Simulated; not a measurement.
# S2TlBe2, r2SCAN: a self-consistent calculation at fixed positions

Program: an electronic-structure code (development build), plane waves with its own PAW datasets. The cell is disordered. It was generated, and needn't be a real material.

## Input

Lengths are in Å, energies in eV and positions fractional. Keys for the starting density, mixing and convergence are left out.

```yaml
crystal:
  lattice:
    - [4.363213, -1.302633, 1.180379]
    - [-0.286432, 4.251307, -0.828637]
    - [-0.206352, 0.720291, 4.556513]
  atoms:
    - { symbol: S, position: [0.900956, 0.136252, 0.962186] }
    - { symbol: S, position: [0.316685, 0.918443, 0.990484] }
    - { symbol: Tl, position: [0.368076, 0.58208, 0.47039] }
    - { symbol: Be, position: [0.747904, 0.238986, 0.4833] }
    - { symbol: Be, position: [0.655486, 0.530236, 0.919654] }
kpoints:
  mp_grid: { grid: [4, 5, 4], shift: [0.0, 0.5, 0.5] }
magnetization:
  spin_polarized: false
scf:
  occupations: { method: fermi_dirac }
  lower_state_search: "off"
hamiltonian:
  pseudopotentials: { kind: paw }
  xc: r2scan
basis:
  ecutwfc: 500
```

## Result

- Free energy: -13453.6646 eV per cell, -2690.7329 eV per atom (its zero depends on the PAW datasets)
- Energy extrapolated to zero smearing: -13453.6279 eV per cell
- Valence electrons: 29
- k-points at the start of the run: 40
- Spin: not polarised

Electrons near each atom are the smooth valence density's integral over a sphere (radii in Å: S 1.32, Tl 1.40, Be 1.31). The spheres may overlap, only waves up to 11 Å⁻¹ are summed, and the values aren't ionic charges.

| Atom | Electrons |
|---|---|
| S 1 | 5.29 |
| S 2 | 5.25 |
| Tl 3 | 11.37 |
| Be 4 | 1.48 |
| Be 5 | 1.51 |

Long-wave Fourier components of the smooth valence density, as its integral over the cell times exp(-iG·r), in electrons:

| h k l | d, Å | Re | Im |
|---|---|---|---|
| 0 0 1 | 4.554 | -1.40 | -0.12 |
| 1 0 0 | 4.293 | -5.19 | -6.36 |
| 0 1 0 | 4.013 | -2.83 | 2.65 |
| 1 -1 0 | 3.721 | -0.82 | 9.02 |
| 1 0 1 | 3.413 | 4.49 | 5.68 |
| 0 1 1 | 3.060 | 10.7 | -2.11 |
| 1 -1 1 | 3.053 | -1.77 | -6.16 |
| 0 1 -1 | 2.964 | 8.40 | -4.83 |
| 1 0 -1 | 2.897 | 6.41 | 2.75 |
| 1 -1 -1 | 2.736 | -3.35 | -5.08 |
| 1 1 0 | 2.496 | 7.37 | -0.63 |
| 1 1 1 | 2.303 | -2.69 | -3.67 |
| 2 -1 0 | 2.289 | 1.72 | -1.38 |
| 0 0 2 | 2.277 | 7.03 | 2.58 |

This state isn't known to be the ground state.
